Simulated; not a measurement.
# Nb2S4, HSE06: a self-consistent calculation at fixed positions

Program: an electronic-structure code (development build), plane waves with its own PAW datasets. The cell is strained, with displaced atoms. It was generated, and needn't be a real material.

## Input

Lengths are in Å, energies in eV and positions fractional. Keys for the starting density, mixing and convergence are left out.

```yaml
crystal:
  lattice:
    - [4.913722, 2.695319, -0.085632]
    - [1.615772, -2.656469, 0.000336]
    - [-1.819309, 0.157502, -21.690206]
  atoms:
    - { symbol: Nb, position: [0.446499, 0.654241, 0.003468], spin: 1.0 }
    - { symbol: Nb, position: [0.945311, 0.181647, 0.999882], spin: -1.0 }
    - { symbol: S, position: [0.069971, 0.608959, 0.928375], spin: 0.0 }
    - { symbol: S, position: [0.564504, 0.051037, 0.907478], spin: 0.0 }
    - { symbol: S, position: [0.163301, 0.638323, 0.064325], spin: 0.0 }
    - { symbol: S, position: [0.659791, 0.140025, 0.067175], spin: 0.0 }
kpoints:
  mp_grid: { grid: [3, 6, 1], shift: [0, 0, 0] }
magnetization:
  spin_polarized: true
scf:
  occupations: { method: fermi_dirac }
hamiltonian:
  pseudopotentials: { kind: paw }
  xc: hse06
basis:
  ecutwfc: 420
```

## Result

- Free energy: -12722.5566 eV per cell, -2120.4261 eV per atom (its zero depends on the PAW datasets)
- Energy extrapolated to zero smearing: -12722.5177 eV per cell
- Valence electrons: 50
- k-points at the start of the run: 10
- Spin: collinear
- Total spin moment of the cell: about 0.2 μB

Electrons near each atom are the smooth valence density's integral over a sphere (radii in Å: Nb 1.40, S 1.32). The spheres may overlap, only waves up to 11 Å⁻¹ are summed, and the values aren't ionic charges. The spin moments are the program's own, from other spheres that don't overlap.

| Atom | Electrons | Spin moment, μB |
|---|---|---|
| Nb 1 | 11.77 | 0.05 |
| Nb 2 | 11.90 | -0.02 |
| S 3 | 5.56 | -0.01 |
| S 4 | 5.13 | 0.10 |
| S 5 | 5.85 | 0.01 |
| S 6 | 5.75 | -0.01 |

Long-wave Fourier components of the smooth valence density, as the integral over the cell of the density times exp(-iG·r), in electrons:

| h k l | d, Å | Re | Im |
|---|---|---|---|
| 0 0 1 | 21.710 | 46.6 | 0.83 |
| 0 0 2 | 10.855 | 37.8 | 0.82 |
| 0 0 3 | 7.237 | 26.3 | -0.34 |
| 1 0 0 | 5.592 | -0.17 | -0.14 |
| 1 0 -1 | 5.485 | 0.32 | -0.05 |
| 0 0 4 | 5.428 | 15.7 | -2.22 |
| 1 0 1 | 5.348 | -0.02 | -0.47 |
| 1 0 -2 | 5.081 | 1.10 | -0.52 |
| 1 0 2 | 4.868 | 0.67 | -0.57 |
| 1 0 -3 | 4.542 | 1.66 | -1.46 |
| 0 0 5 | 4.342 | 8.15 | -4.00 |
| 1 0 3 | 4.316 | 1.47 | -0.14 |
| 1 0 -4 | 4.001 | 1.60 | -2.46 |
| 1 0 4 | 3.796 | 1.86 | 0.78 |

This state isn't known to be the ground state.
